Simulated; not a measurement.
# Ir3Be, PBE: a self-consistent calculation at fixed positions

Program: an electronic-structure code (development build), plane waves with its own PAW datasets. The cell is a known structure type with other elements put in, then strained and with its atoms displaced. It was generated, and needn't be a real material.

## Input

Lengths are in Å, energies in eV and positions fractional. Keys for the starting density, mixing and convergence are left out.

```yaml
crystal:
  lattice:
    - [3.691312, 0.01713, -0.054182]
    - [0.01713, 3.587446, -0.01761]
    - [-0.054182, -0.01761, 3.620046]
  atoms:
    - { symbol: Ir, position: [0.016412, 0.486901, 0.497458] }
    - { symbol: Ir, position: [0.504777, 0.96405, 0.51132] }
    - { symbol: Ir, position: [0.487988, 0.49691, 0.02014] }
    - { symbol: Be, position: [0.008333, 0.982132, 0.974622] }
kpoints:
  mp_grid: { grid: [5, 5, 5], shift: [0.0, 0.5, 0.0] }
magnetization:
  spin_polarized: false
scf:
  occupations: { method: fermi_dirac, width: 0.0871 }
  lower_state_search: "off"
hamiltonian:
  pseudopotentials: { kind: paw }
  xc: pbe
basis:
  ecutwfc: 420
```

## Result

- Free energy: -35897.6073 eV per cell, -8974.4018 eV per atom (its zero depends on the PAW datasets)
- Energy extrapolated to zero smearing: -35897.5682 eV per cell
- Valence electrons: 53
- k-points at the start of the run: 63
- Spin: not polarised

Electrons near each atom are the smooth valence density's integral over a sphere (radii in Å: Ir 1.40, Be 1.31). The spheres may overlap, only waves up to 11 Å⁻¹ are summed, and the values aren't ionic charges.

| Atom | Electrons |
|---|---|
| Ir 1 | 16.60 |
| Ir 2 | 16.64 |
| Ir 3 | 16.64 |
| Be 4 | 2.35 |

Long-wave Fourier components of the smooth valence density, as its integral over the cell times exp(-iG·r), in electrons:

| h k l | d, Å | Re | Im |
|---|---|---|---|
| 1 0 0 | 3.690 | -10.9 | -1.81 |
| 0 0 1 | 3.619 | -10.8 | -0.67 |
| 0 1 0 | 3.587 | -10.9 | 1.52 |
| 1 0 -1 | 2.623 | -8.02 | -0.46 |
| 1 1 0 | 2.584 | -7.97 | -0.65 |
| 1 -1 0 | 2.560 | -7.60 | 4.09 |
| 0 1 -1 | 2.560 | -7.56 | -3.16 |
| 1 0 1 | 2.546 | -7.96 | 0.37 |
| 0 1 1 | 2.535 | -7.83 | 0.53 |
| 1 1 -1 | 2.131 | 18.7 | 2.81 |
| 1 -1 -1 | 2.104 | 18.3 | -1.29 |
| 1 -1 1 | 2.077 | 17.8 | -3.38 |
| 1 1 1 | 2.076 | 18.2 | 0.56 |
| 2 0 0 | 1.845 | 14.3 | -0.57 |

This state isn't known to be the ground state.
